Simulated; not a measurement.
# Sr8O8, PBE +U: a self-consistent calculation at fixed positions

Program: an electronic-structure code (development build), plane waves with its own PAW datasets. The cell is a crystal's, with a point defect. It was generated, and needn't be a real material.

## Input

Lengths are in Å, energies in eV and positions fractional. Keys for the starting density, mixing and convergence are left out.

```yaml
crystal:
  lattice:
    - [0.0, 5.20753451, 5.20753451]
    - [5.20753451, 0.0, 5.20753451]
    - [5.20753451, 5.20753451, 0.0]
  atoms:
    - { symbol: Sr, position: [0.0, 0.0, 0.0] }
    - { symbol: Sr, position: [0.013399288, 0.013399288, 0.486600712] }
    - { symbol: Sr, position: [0.013399288, 0.486600712, 0.013399288] }
    - { symbol: Sr, position: [0.013399288, 0.486600712, 0.486600712] }
    - { symbol: Sr, position: [0.486600712, 0.013399288, 0.013399288] }
    - { symbol: Sr, position: [0.486600712, 0.013399288, 0.486600712] }
    - { symbol: Sr, position: [0.486600712, 0.486600712, 0.013399288] }
    - { symbol: Sr, position: [0.5, 0.5, 0.5] }
    - { symbol: O, position: [0.25, 0.25, 0.25] }
    - { symbol: O, position: [0.25, 0.25, 0.75] }
    - { symbol: O, position: [0.25, 0.75, 0.25] }
    - { symbol: O, position: [0.25, 0.75, 0.75] }
    - { symbol: O, position: [0.75, 0.25, 0.25] }
    - { symbol: O, position: [0.75, 0.25, 0.75] }
    - { symbol: O, position: [0.75, 0.75, 0.25] }
    - { symbol: O, position: [0.75, 0.75, 0.75], spin: 1.0 }
kpoints:
  mp_grid: { grid: [3, 3, 3], shift: [0.0, 0.0, 0.0] }
magnetization:
  spin_polarized: true
scf:
  occupations: { method: gaussian, width: 0.0555 }
hamiltonian:
  pseudopotentials: { kind: paw }
  xc: pbe
  hubbard:
    projectors: all-electron-ortho-atomic
    sites: [{ species: O, l: p, u_eff: 6.12 }]
basis:
  ecutwfc: 420
total_charge: 1
```

## Result

- Free energy: -32912.6153 eV per cell, -2057.0385 eV per atom (its zero depends on the PAW datasets)
- Energy extrapolated to zero smearing: -32912.6153 eV per cell
- Valence electrons: 127
- k-points at the start of the run: 14 (the crystal's symmetry wasn't imposed)
- Spin: collinear
- Total spin moment of the cell: about 1.0 μB

Electrons near each atom are the smooth valence density's integral over a sphere (radii in Å: Sr 1.40, O 0.95). The spheres may overlap, only waves up to 11 Å⁻¹ are summed, and the values aren't ionic charges. The spin moments are the program's own, from other spheres that don't overlap.

| Atom | Electrons | Spin moment, μB |
|---|---|---|
| Sr 1 | 8.07 | 0.00 |
| Sr 2 | 8.08 | 0.00 |
| Sr 3 | 8.08 | 0.00 |
| Sr 4 | 8.08 | 0.00 |
| Sr 5 | 8.08 | 0.00 |
| Sr 6 | 8.08 | 0.00 |
| Sr 7 | 8.08 | 0.00 |
| Sr 8 | 8.07 | 0.00 |
| O 9 | 5.78 | 0.01 |
| O 10 | 5.69 | 0.01 |
| O 11 | 5.69 | 0.00 |
| O 12 | 5.69 | 0.00 |
| O 13 | 5.69 | 0.00 |
| O 14 | 5.69 | 0.00 |
| O 15 | 5.69 | 0.00 |
| O 16 | 5.43 | 0.91 |

Long-wave Fourier components of the smooth valence density, as its integral over the cell times exp(-iG·r), in electrons:

| h k l | d, Å | Re | Im |
|---|---|---|---|
| 0 0 1 | 6.013 | 0.00 | -4.21 |
| 0 1 0 | 6.013 | 0.00 | -4.15 |
| 1 0 0 | 6.013 | 0.00 | -4.15 |
| 1 1 1 | 6.013 | 0.00 | 4.21 |
| 0 1 1 | 5.207 | 0.24 | 0.00 |
| 1 0 1 | 5.207 | 0.24 | 0.00 |
| 1 1 0 | 5.207 | 0.32 | 0.00 |
| 1 1 2 | 3.682 | -0.07 | 0.00 |
| 1 -1 0 | 3.682 | 0.18 | 0.00 |
| 0 1 2 | 3.140 | 0.00 | -0.48 |
| 0 2 1 | 3.140 | 0.00 | -0.64 |
| 1 0 2 | 3.140 | 0.00 | -0.48 |
| 1 1 -1 | 3.140 | 0.00 | 0.44 |
| 1 2 0 | 3.140 | 0.00 | -0.50 |

This state isn't known to be the ground state.
